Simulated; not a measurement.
# CCsSe6Y2Zn2, a composed functional: a self-consistent calculation at fixed positions

Program: an electronic-structure code (development build), plane waves with its own PAW datasets. The cell is a crystal's, with a point defect. It was generated, and needn't be a real material.

## Input

Lengths are in Å, energies in eV and positions fractional. Keys for the starting density, mixing and convergence are left out.

```yaml
crystal:
  lattice:
    - [3.895602, 0.015647, -0.025089]
    - [1.917923, -7.528316, -0.079117]
    - [0.066214, -0.092008, -10.373134]
  atoms:
    - { symbol: C, position: [0.741216, 0.511822, 0.750099] }
    - { symbol: Cs, position: [0.190917, 0.494518, 0.278168] }
    - { symbol: Se, position: [0.385497, 0.242391, 0.97747] }
    - { symbol: Se, position: [0.581009, 0.742863, 0.478799] }
    - { symbol: Se, position: [0.656678, 0.737064, 0.050136] }
    - { symbol: Se, position: [0.399813, 0.226649, 0.559974] }
    - { symbol: "Y", position: [0.939758, 0.976431, 0.985053] }
    - { symbol: "Y", position: [0.96717, 0.036149, 0.491193] }
    - { symbol: Se, position: [0.079074, 0.895349, 0.703987] }
    - { symbol: Se, position: [0.970785, 0.104357, 0.253682] }
    - { symbol: Zn, position: [0.456333, 0.106827, 0.74987] }
    - { symbol: Zn, position: [0.543555, 0.965095, 0.246663] }
kpoints:
  mp_grid: { grid: [5, 3, 2], shift: [0.0, 0.0, 0.0] }
magnetization:
  spin_polarized: false
scf:
  occupations: { method: fermi_dirac }
  lower_state_search: "off"
hamiltonian:
  pseudopotentials: { kind: paw }
  xc: { exchange: r2scan, correlation: pbe }
basis:
  ecutwfc: 500
```

## Result

- Free energy: -53174.6695 eV per cell, -4431.2225 eV per atom (its zero depends on the PAW datasets)
- Energy extrapolated to zero smearing: -53174.5391 eV per cell
- Valence electrons: 155
- k-points at the start of the run: 16
- Spin: not polarised

Electrons near each atom are the smooth valence density's integral over a sphere (radii in Å: C 1.06, Cs 1.40, Se 1.40, Y 1.40, Zn 1.40). The spheres may overlap, only waves up to 11 Å⁻¹ are summed, and the values aren't ionic charges.

| Atom | Electrons |
|---|---|
| C 1 | 2.78 |
| Cs 2 | 6.72 |
| Se 3 | 15.11 |
| Se 4 | 14.98 |
| Se 5 | 15.21 |
| Se 6 | 15.51 |
| Y 7 | 8.99 |
| Y 8 | 9.31 |
| Se 9 | 15.24 |
| Se 10 | 15.55 |
| Zn 11 | 11.53 |
| Zn 12 | 11.57 |

Long-wave Fourier components of the smooth valence density, as its integral over the cell times exp(-iG·r), in electrons:

| h k l | d, Å | Re | Im |
|---|---|---|---|
| 0 0 1 | 10.371 | -5.66 | -3.28 |
| 0 1 0 | 7.535 | 51.9 | -4.98 |
| 0 1 1 | 6.148 | 0.95 | 1.70 |
| 0 1 -1 | 6.045 | -8.66 | -2.85 |
| 0 0 2 | 5.186 | 9.53 | -13.1 |
| 0 1 2 | 4.308 | -10.1 | -0.22 |
| 0 1 -2 | 4.237 | -17.9 | 11.6 |
| 1 0 0 | 3.779 | -18.1 | -0.43 |
| 0 2 0 | 3.768 | -12.9 | -14.2 |
| 1 1 0 | 3.764 | -16.8 | 4.13 |
| 0 2 1 | 3.562 | -10.9 | -5.33 |
| 1 0 1 | 3.560 | 14.1 | 1.38 |
| 1 1 1 | 3.558 | -21.4 | 8.69 |
| 1 0 -1 | 3.541 | -14.0 | 10.3 |

This state isn't known to be the ground state.
